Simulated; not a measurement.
# ZrCo3C2, r2SCAN: a self-consistent calculation at fixed positions

Program: an electronic-structure code (development build), plane waves with its own PAW datasets. The cell is a known structure type with other elements put in, at an estimated volume. It was generated, and needn't be a real material.

## Input

Lengths are in Å, energies in eV and positions fractional. Keys for the starting density, mixing and convergence are left out.

```yaml
crystal:
  lattice:
    - [2.417764, 4.187689, 0.0]
    - [-2.417764, 4.187689, 0.0]
    - [0.0, 0.0, 3.02581]
  atoms:
    - { symbol: Zr, position: [0.0, 0.0, 0.0] }
    - { symbol: Co, position: [0.5, 0.5, 0.5] }
    - { symbol: Co, position: [0.5, 0.0, 0.5] }
    - { symbol: Co, position: [0.0, 0.5, 0.5] }
    - { symbol: C, position: [0.3333, 0.3334, 0.0] }
    - { symbol: C, position: [0.6666, 0.6667, 0.0] }
kpoints:
  mp_grid: { grid: [4, 4, 6], shift: [0.0, 0.0, 0.5] }
magnetization:
  spin_polarized: false
scf:
  occupations: { method: gaussian, width: 0.0871 }
  lower_state_search: "off"
hamiltonian:
  pseudopotentials: { kind: paw }
  xc: r2scan
basis:
  ecutwfc: 500
```

## Result

- Free energy: -20092.8894 eV per cell, -3348.8149 eV per atom (its zero depends on the PAW datasets)
- Energy extrapolated to zero smearing: -20092.8874 eV per cell
- Valence electrons: 71
- k-points at the start of the run: 21
- Spin: not polarised

Electrons near each atom are the smooth valence density's integral over a sphere (radii in Å: Zr 1.40, Co 1.39, C 1.06). The spheres may overlap, only waves up to 11 Å⁻¹ are summed, and the values aren't ionic charges.

| Atom | Electrons |
|---|---|
| Zr 1 | 9.99 |
| Co 2 | 17.56 |
| Co 3 | 17.56 |
| Co 4 | 17.56 |
| C 5 | 3.85 |
| C 6 | 3.85 |

Long-wave Fourier components of the smooth valence density, as its integral over the cell times exp(-iG·r), in electrons:

| h k l | d, Å | Re | Im |
|---|---|---|---|
| 0 1 0 | 4.188 | -9.32 | 0.00 |
| 1 0 0 | 4.188 | -9.32 | 0.00 |
| 1 1 0 | 4.188 | -9.32 | 0.00 |
| 0 0 1 | 3.026 | -27.6 | 0.00 |
| 0 1 1 | 2.453 | 13.8 | 0.00 |
| 0 1 -1 | 2.453 | 13.8 | 0.00 |
| 1 0 1 | 2.453 | 13.8 | 0.00 |
| 1 0 -1 | 2.453 | 13.8 | 0.00 |
| 1 1 1 | 2.453 | 13.8 | 0.00 |
| 1 1 -1 | 2.453 | 13.8 | 0.00 |
| 1 -1 0 | 2.418 | -3.31 | 0.00 |
| 1 2 0 | 2.418 | -3.31 | 0.00 |
| 2 1 0 | 2.418 | -3.31 | 0.00 |
| 0 2 0 | 2.094 | 32.0 | 0.00 |

This state isn't known to be the ground state.
